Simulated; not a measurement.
# Yb4Si8, PBE: a self-consistent calculation at fixed positions

Program: an electronic-structure code (development build), plane waves with its own PAW datasets. The cell is strained, with displaced atoms. It was generated, and needn't be a real material.

## Input

Lengths are in Å, energies in eV and positions fractional. Keys for the starting density, mixing and convergence are left out.

```yaml
crystal:
  lattice:
    - [5.49781, 3.399225, 0.104034]
    - [-3.559451, 6.615276, 0.122252]
    - [0.023336, 0.090249, 4.24554]
  atoms:
    - { symbol: Yb, position: [0.016058, 0.985575, 0.011374] }
    - { symbol: Yb, position: [0.001349, 0.500923, 0.992361] }
    - { symbol: Yb, position: [0.504418, 0.76694, 0.990675] }
    - { symbol: Yb, position: [0.505187, 0.264708, 0.004092] }
    - { symbol: Si, position: [0.170478, 0.239466, 0.487387] }
    - { symbol: Si, position: [0.180972, 0.74784, 0.497395] }
    - { symbol: Si, position: [0.661931, 0.997343, 0.531442] }
    - { symbol: Si, position: [0.670641, 0.492876, 0.498847] }
    - { symbol: Si, position: [0.329035, 0.504861, 0.505139] }
    - { symbol: Si, position: [0.319843, 0.018351, 0.492823] }
    - { symbol: Si, position: [0.838707, 0.258149, 0.488147] }
    - { symbol: Si, position: [0.825436, 0.750782, 0.487743] }
kpoints:
  mp_grid: { grid: [3, 3, 4], shift: [0.0, 0.0, 0.0] }
magnetization:
  spin_polarized: false
scf:
  occupations: { method: fermi_dirac }
  lower_state_search: "off"
hamiltonian:
  pseudopotentials: { kind: paw }
  xc: pbe
basis:
  ecutwfc: 420
```

## Result

- Free energy: -60267.6799 eV per cell, -5022.3067 eV per atom (its zero depends on the PAW datasets)
- Energy extrapolated to zero smearing: -60267.5591 eV per cell
- Valence electrons: 128
- k-points at the start of the run: 19
- Spin: not polarised

Electrons near each atom are the smooth valence density's integral over a sphere (radii in Å: Yb 1.40, Si 1.40). The spheres may overlap, only waves up to 11 Å⁻¹ are summed, and the values aren't ionic charges.

| Atom | Electrons |
|---|---|
| Yb 1 | 22.19 |
| Yb 2 | 22.18 |
| Yb 3 | 22.20 |
| Yb 4 | 22.19 |
| Si 5 | 4.28 |
| Si 6 | 4.05 |
| Si 7 | 3.97 |
| Si 8 | 4.11 |
| Si 9 | 4.07 |
| Si 10 | 4.26 |
| Si 11 | 4.08 |
| Si 12 | 3.98 |

Long-wave Fourier components of the smooth valence density, as its integral over the cell times exp(-iG·r), in electrons:

| h k l | d, Å | Re | Im |
|---|---|---|---|
| 0 1 0 | 7.496 | 0.23 | 1.76 |
| 1 0 0 | 6.450 | -0.16 | -1.40 |
| 1 1 0 | 5.039 | -0.34 | -0.47 |
| 1 -1 0 | 4.752 | -0.57 | -3.96 |
| 0 0 1 | 4.242 | 60.4 | 0.03 |
| 0 2 0 | 3.748 | 0.39 | 10.0 |
| 0 1 1 | 3.741 | -1.39 | 0.12 |
| 0 1 -1 | 3.645 | 1.74 | 3.73 |
| 1 0 1 | 3.594 | -0.45 | -2.03 |
| 1 0 -1 | 3.497 | 0.26 | 0.73 |
| 1 2 0 | 3.328 | 62.2 | -6.80 |
| 1 1 1 | 3.318 | 0.91 | -1.81 |
| 2 0 0 | 3.225 | 62.0 | -5.85 |
| 1 1 -1 | 3.177 | -1.14 | 2.73 |

This state isn't known to be the ground state.
